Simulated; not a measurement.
# OLi2, a composed functional: a self-consistent calculation at fixed positions

Program: an electronic-structure code (development build), plane waves with its own PAW datasets. The cell matches entry 1010064 of the Crystallography Open Database, at 1.006 times its volume per atom.

## Input

Lengths are in Å, energies in eV and positions fractional. Keys for the starting density, mixing and convergence are left out.

```yaml
crystal:
  lattice:
    - [0.0, 2.309313, 2.309313]
    - [2.309313, 0.0, 2.309313]
    - [2.309313, 2.309313, 0.0]
  atoms:
    - { symbol: O, position: [0.0, 0.0, 0.0] }
    - { symbol: Li, position: [0.25, 0.25, 0.25] }
    - { symbol: Li, position: [0.75, 0.75, 0.75] }
kpoints:
  mp_grid: { grid: [4, 4, 4], shift: [0, 0, 0] }
magnetization:
  spin_polarized: false
scf:
  occupations: { method: fermi_dirac, width: 0.0178 }
hamiltonian:
  pseudopotentials: { kind: paw }
  xc:
    exchange: pbe
    correlation: pbe
    exx: { coeff: 0.331, omega: 0.25 }
basis:
  ecutwfc: 420
```

## Result

The hybrid ran on the mesh above. Its free energy and density were then corrected to a 7×7×7 mesh, by adding the change that a PBE run showed between the two meshes.

- Free energy: -979.8080 eV per cell, -326.6027 eV per atom (its zero depends on the PAW datasets)
- Valence electrons: 12
- k-points at the start of the run: 8
- Spin: not polarised

Electrons near each atom are the smooth valence density's integral over a sphere (radii in Å: O 0.95, Li 1.40). The spheres may overlap, only waves up to 11 Å⁻¹ are summed, and the values aren't ionic charges.

| Atom | Electrons |
|---|---|
| O 1 | 5.75 |
| Li 2 | 3.71 |
| Li 3 | 3.71 |

Long-wave Fourier components of the smooth valence density, as its integral over the cell times exp(-iG·r), in electrons:

| h k l | d, Å | Re | Im |
|---|---|---|---|
| 0 0 1 | 2.667 | 4.27 | 0.00 |
| 0 1 0 | 2.667 | 4.27 | 0.00 |
| 1 0 0 | 2.667 | 4.27 | 0.00 |
| 1 1 1 | 2.667 | 4.27 | 0.00 |
| 0 1 1 | 2.309 | 0.36 | 0.00 |
| 1 0 1 | 2.309 | 0.36 | 0.00 |
| 1 1 0 | 2.309 | 0.36 | 0.00 |
| 0 1 -1 | 1.633 | 4.73 | 0.00 |
| 1 0 -1 | 1.633 | 4.73 | 0.00 |
| 1 1 2 | 1.633 | 4.73 | 0.00 |
| 1 2 1 | 1.633 | 4.73 | 0.00 |
| 1 -1 0 | 1.633 | 4.73 | 0.00 |
| 2 1 1 | 1.633 | 4.73 | 0.00 |
| 1 1 -1 | 1.393 | 1.42 | 0.00 |

This state isn't known to be the ground state.
